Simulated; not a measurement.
# Nb2N2, a composed functional: a self-consistent calculation at fixed positions

Program: an electronic-structure code (development build), plane waves with its own PAW datasets. The cell is strained, with displaced atoms. It was generated, and needn't be a real material.

## Input

Lengths are in Å, energies in eV and positions fractional. Keys for the starting density, mixing and convergence are left out.

```yaml
crystal:
  lattice:
    - [-2.14283, 0.058465, 2.223712]
    - [2.083724, -0.016496, 2.164607]
    - [-0.074961, 4.362325, 0.041969]
  atoms:
    - { symbol: Nb, position: [0.032058, 0.022104, 0.518752], spin: 0.7 }
    - { symbol: Nb, position: [0.503947, 0.481617, 0.984131], spin: 0.7 }
    - { symbol: "N", position: [0.010191, 0.959696, 0.999595] }
    - { symbol: "N", position: [0.470598, 0.514701, 0.49726] }
  symmetry: { detect: false, time_reversal: true }
kpoints:
  mp_grid: { grid: [4, 4, 3], shift: [0, 0, 0] }
magnetization:
  spin_polarized: true
scf:
  occupations: { method: fermi_dirac }
hamiltonian:
  pseudopotentials: { kind: paw }
  xc: { preset: r2scan0, exx: 0.141 }
basis:
  ecutwfc: 500
```

## Result

The hybrid ran on the mesh above. Its free energy and density were then corrected to a 6×6×4 mesh, by adding the change that an r2SCAN run showed between the two meshes.

- Free energy: -9899.2749 eV per cell, -2474.8187 eV per atom (its zero depends on the PAW datasets)
- Valence electrons: 36
- k-points at the start of the run: 26
- Spin: collinear
- Total spin moment of the cell: about -0.2 μB

Electrons near each atom are the smooth valence density's integral over a sphere (radii in Å: Nb 1.40, N 1.02). The spheres may overlap, only waves up to 11 Å⁻¹ are summed, and the values aren't ionic charges. The spin moments are the program's own, from other spheres that don't overlap.

| Atom | Electrons | Spin moment, μB |
|---|---|---|
| Nb 1 | 12.04 | -0.04 |
| Nb 2 | 11.95 | -0.05 |
| N 3 | 5.23 | -0.01 |
| N 4 | 5.26 | -0.01 |

Long-wave Fourier components of the smooth valence density, as its integral over the cell times exp(-iG·r), in electrons:

| h k l | d, Å | Re | Im |
|---|---|---|---|
| 0 0 1 | 4.360 | 0.02 | 2.00 |
| 1 0 0 | 3.084 | -0.08 | -2.12 |
| 0 1 0 | 3.002 | -0.12 | -0.56 |
| 1 0 1 | 2.564 | -4.98 | 1.79 |
| 0 1 -1 | 2.487 | -5.04 | 0.44 |
| 1 0 -1 | 2.474 | -4.85 | 1.41 |
| 0 1 1 | 2.459 | -4.59 | 0.73 |
| 1 1 0 | 2.193 | 13.4 | -0.39 |
| 0 0 2 | 2.180 | 13.3 | -0.07 |
| 1 -1 0 | 2.112 | 12.5 | -0.92 |
| 1 1 1 | 1.974 | 0.29 | 2.47 |
| 1 1 -1 | 1.945 | 0.04 | 0.96 |
| 1 -1 1 | 1.927 | 0.04 | -0.72 |
| 1 -1 -1 | 1.875 | -0.13 | -2.02 |

This state isn't known to be the ground state.
